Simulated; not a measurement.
# Eu4Pd4Ge4, PBE: a self-consistent calculation at fixed positions

Program: an electronic-structure code (development build), plane waves with its own PAW datasets. The cell is a slab in vacuum. It was generated, and needn't be a real material.

## Input

Lengths are in Å, energies in eV and positions fractional. Keys for the starting density, mixing and convergence are left out.

```yaml
crystal:
  lattice:
    - [6.286021, 0.0, 0.0]
    - [0.150461, -6.332172, 0.0]
    - [0.0, 0.0, 15.936414]
  atoms:
    - { symbol: Eu, position: [0.144452, 0.994032, 0.387926] }
    - { symbol: Eu, position: [0.622623, 0.115466, 0.049357] }
    - { symbol: Eu, position: [0.863084, 0.397325, 0.277371] }
    - { symbol: Eu, position: [0.389567, 0.658874, 0.172076] }
    - { symbol: Pd, position: [0.126076, 0.889677, 0.023332] }
    - { symbol: Pd, position: [0.596668, 0.201398, 0.400382] }
    - { symbol: Pd, position: [0.894329, 0.896386, 0.186295] }
    - { symbol: Pd, position: [0.412318, 0.212699, 0.248987] }
    - { symbol: Ge, position: [0.139875, 0.202347, 0.139927] }
    - { symbol: Ge, position: [0.634561, 0.89795, 0.300847] }
    - { symbol: Ge, position: [0.902003, 0.603831, 0.089155] }
    - { symbol: Ge, position: [0.405843, 0.459546, 0.351332] }
kpoints:
  mp_grid: { grid: [3, 3, 1], shift: [0.5, 0.0, 0.0] }
magnetization:
  spin_polarized: false
scf:
  occupations: { method: fermi_dirac }
  lower_state_search: "off"
hamiltonian:
  pseudopotentials: { kind: paw }
  xc: pbe
basis:
  ecutwfc: 420
```

## Result

- Free energy: -80112.7995 eV per cell, -6676.0666 eV per atom (its zero depends on the PAW datasets)
- Energy extrapolated to zero smearing: -80110.9513 eV per cell
- Valence electrons: 196
- k-points at the start of the run: 5
- Spin: not polarised

Electrons near each atom are the smooth valence density's integral over a sphere (radii in Å: Eu 1.40, Pd 1.40, Ge 1.40). The spheres may overlap, only waves up to 11 Å⁻¹ are summed, and the values aren't ionic charges.

| Atom | Electrons |
|---|---|
| Eu 1 | 14.67 |
| Eu 2 | 14.66 |
| Eu 3 | 14.73 |
| Eu 4 | 14.70 |
| Pd 5 | 17.15 |
| Pd 6 | 17.54 |
| Pd 7 | 17.37 |
| Pd 8 | 17.57 |
| Ge 9 | 12.90 |
| Ge 10 | 13.00 |
| Ge 11 | 12.85 |
| Ge 12 | 13.37 |

Long-wave Fourier components of the smooth valence density, as the integral over the cell of the density times exp(-iG·r), in electrons:

| h k l | d, Å | Re | Im |
|---|---|---|---|
| 0 0 1 | 15.936 | 26.2 | -136 |
| 0 0 2 | 7.968 | -26.5 | -6.95 |
| 0 1 0 | 6.332 | 31.1 | -16.6 |
| 1 0 0 | 6.284 | -6.62 | -0.39 |
| 0 1 1 | 5.885 | -6.18 | 10.5 |
| 0 1 -1 | 5.885 | 24.1 | 34.2 |
| 1 0 1 | 5.846 | 28.9 | 8.57 |
| 1 0 -1 | 5.846 | 23.8 | -12.9 |
| 0 0 3 | 5.312 | 21.8 | -24.7 |
| 0 1 2 | 4.957 | 38.7 | 9.39 |
| 0 1 -2 | 4.957 | -7.70 | 6.30 |
| 1 0 2 | 4.934 | 13.0 | -34.6 |
| 1 0 -2 | 4.934 | 15.4 | 23.4 |
| 1 1 0 | 4.514 | 9.04 | 25.4 |

This state isn't known to be the ground state. Spin polarisation was switched off, and a magnetic state may lie much lower.
